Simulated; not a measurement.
# Pd4Pb2La4, PBE: a self-consistent calculation at fixed positions

Program: an electronic-structure code (development build), plane waves with its own PAW datasets. The cell is strained, with displaced atoms. It was generated, and needn't be a real material.

## Input

Lengths are in Å, energies in eV and positions fractional. Keys for the starting density, mixing and convergence are left out.

```yaml
crystal:
  lattice:
    - [7.720741, 0.052155, -0.003244]
    - [0.052155, 7.730756, -0.035188]
    - [-0.001605, -0.017409, 3.815927]
  atoms:
    - { symbol: Pd, position: [0.334996, 0.903635, 0.017375] }
    - { symbol: Pd, position: [0.092968, 0.356739, 0.99346] }
    - { symbol: Pd, position: [0.638215, 0.096347, 0.078808] }
    - { symbol: Pd, position: [0.871807, 0.593368, 0.926408] }
    - { symbol: Pb, position: [0.982656, 0.037337, 0.932083] }
    - { symbol: Pb, position: [0.482454, 0.512078, 0.977062] }
    - { symbol: La, position: [0.141851, 0.66792, 0.495548] }
    - { symbol: La, position: [0.33231, 0.179515, 0.431896] }
    - { symbol: La, position: [0.83033, 0.322323, 0.527787] }
    - { symbol: La, position: [0.690688, 0.826433, 0.491209] }
kpoints:
  mp_grid: { grid: [3, 3, 5], shift: [0.0, 0.0, 0.0] }
magnetization:
  spin_polarized: false
scf:
  occupations: { method: fermi_dirac }
  lower_state_search: "off"
hamiltonian:
  pseudopotentials: { kind: paw }
  xc: pbe
basis:
  ecutwfc: 420
```

## Result

- Free energy: -76709.6970 eV per cell, -7670.9697 eV per atom (its zero depends on the PAW datasets)
- Energy extrapolated to zero smearing: -76709.5904 eV per cell
- Valence electrons: 144
- k-points at the start of the run: 23
- Spin: not polarised

Electrons near each atom are the smooth valence density's integral over a sphere (radii in Å: Pd 1.40, Pb 1.40, La 1.40). The spheres may overlap, only waves up to 11 Å⁻¹ are summed, and the values aren't ionic charges.

| Atom | Electrons |
|---|---|
| Pd 1 | 17.40 |
| Pd 2 | 17.66 |
| Pd 3 | 17.53 |
| Pd 4 | 17.65 |
| Pb 5 | 12.31 |
| Pb 6 | 12.12 |
| La 7 | 8.34 |
| La 8 | 8.41 |
| La 9 | 8.53 |
| La 10 | 8.37 |

Long-wave Fourier components of the smooth valence density, as its integral over the cell times exp(-iG·r), in electrons:

| h k l | d, Å | Re | Im |
|---|---|---|---|
| 0 1 0 | 7.730 | 2.51 | -6.26 |
| 1 0 0 | 7.720 | 8.58 | 2.67 |
| 1 1 0 | 5.500 | -16.2 | -7.09 |
| 1 -1 0 | 5.426 | -17.6 | 2.25 |
| 0 2 0 | 3.865 | 16.1 | -5.08 |
| 2 0 0 | 3.860 | 2.87 | 4.02 |
| 0 0 1 | 3.816 | 47.1 | 2.03 |
| 1 2 0 | 3.475 | 15.8 | 5.04 |
| 2 1 0 | 3.472 | -25.8 | -11.2 |
| 1 -2 0 | 3.438 | -27.0 | 3.07 |
| 2 -1 0 | 3.435 | 3.98 | 3.55 |
| 0 1 -1 | 3.434 | 7.21 | 6.21 |
| 1 0 -1 | 3.422 | 5.80 | -15.2 |
| 1 0 1 | 3.420 | -0.32 | 10.4 |

This state isn't known to be the ground state.
